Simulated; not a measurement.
# Sm2Ta2O8, PBE: a self-consistent calculation at fixed positions

Program: an electronic-structure code (development build), plane waves with its own PAW datasets. The cell is a known structure type with other elements put in, at an estimated volume. It was generated, and needn't be a real material.

## Input

Lengths are in Å, energies in eV and positions fractional. Keys for the starting density, mixing and convergence are left out.

```yaml
crystal:
  lattice:
    - [5.198313, 0.0, 0.0]
    - [0.0, 5.544861, 0.0]
    - [-0.607271, 0.0, 5.354552]
  atoms:
    - { symbol: Sm, position: [0.5, 0.73345, 0.25], spin: 5.0 }
    - { symbol: Sm, position: [0.5, 0.26655, 0.75], spin: 5.0 }
    - { symbol: Ta, position: [0.0, 0.1945, 0.25] }
    - { symbol: Ta, position: [0.0, 0.8055, 0.75] }
    - { symbol: O, position: [0.2491, 0.4171, 0.3987] }
    - { symbol: O, position: [0.7509, 0.4171, 0.1013] }
    - { symbol: O, position: [0.7509, 0.5829, 0.6013] }
    - { symbol: O, position: [0.2491, 0.5829, 0.8987] }
    - { symbol: O, position: [0.2316, 0.0617, 0.0041] }
    - { symbol: O, position: [0.7684, 0.0617, 0.4959] }
    - { symbol: O, position: [0.7684, 0.9383, 0.9959] }
    - { symbol: O, position: [0.2316, 0.9383, 0.5041] }
kpoints:
  mp_grid: { grid: [4, 3, 4], shift: [0.0, 0.0, 0.0] }
magnetization:
  spin_polarized: true
scf:
  occupations: { method: fermi_dirac }
hamiltonian:
  pseudopotentials: { kind: paw }
  xc: pbe
total_charge: 1
basis:
  ecutwfc: 420
```

## Result

- Free energy: -40920.6050 eV per cell, -3410.0504 eV per atom (its zero depends on the PAW datasets)
- Energy extrapolated to zero smearing: -40920.4516 eV per cell
- Valence electrons: 105
- k-points at the start of the run: 20
- Spin: collinear
- Total spin moment of the cell: about 9.0 μB

Electrons near each atom are the smooth valence density's integral over a sphere (radii in Å: Sm 1.40, Ta 1.40, O 0.95). The spheres may overlap, only waves up to 11 Å⁻¹ are summed, and the values aren't ionic charges. The spin moments are the program's own, from other spheres that don't overlap.

| Atom | Electrons | Spin moment, μB |
|---|---|---|
| Sm 1 | 13.59 | 4.71 |
| Sm 2 | 13.59 | 4.71 |
| Ta 3 | 11.65 | 0.01 |
| Ta 4 | 11.65 | 0.01 |
| O 5 | 5.72 | -0.09 |
| O 6 | 5.72 | -0.09 |
| O 7 | 5.72 | -0.09 |
| O 8 | 5.72 | -0.09 |
| O 9 | 5.71 | -0.09 |
| O 10 | 5.71 | -0.09 |
| O 11 | 5.71 | -0.09 |
| O 12 | 5.71 | -0.09 |

Long-wave Fourier components of the smooth valence density, as its integral over the cell times exp(-iG·r), in electrons:

| h k l | d, Å | Re | Im |
|---|---|---|---|
| 0 1 0 | 5.545 | 5.49 | 0.00 |
| 1 0 0 | 5.165 | -2.67 | 0.00 |
| 0 1 1 | 3.852 | -0.56 | 0.00 |
| 0 1 -1 | 3.852 | 0.56 | 0.00 |
| 1 1 0 | 3.779 | 9.59 | 0.00 |
| 1 -1 0 | 3.779 | 9.59 | 0.00 |
| 1 1 -1 | 3.215 | 31.7 | 0.00 |
| 1 -1 -1 | 3.215 | -31.7 | 0.00 |
| 1 1 1 | 2.974 | -28.4 | 0.00 |
| 1 -1 1 | 2.974 | 28.4 | 0.00 |
| 0 2 0 | 2.772 | -3.68 | 0.00 |
| 0 0 2 | 2.677 | -4.99 | 0.00 |
| 2 0 0 | 2.583 | -6.60 | 0.00 |
| 1 0 -2 | 2.495 | -8.50 | 0.00 |

This state isn't known to be the ground state. An open f shell has many self-consistent states, and a run often ends in a higher one.
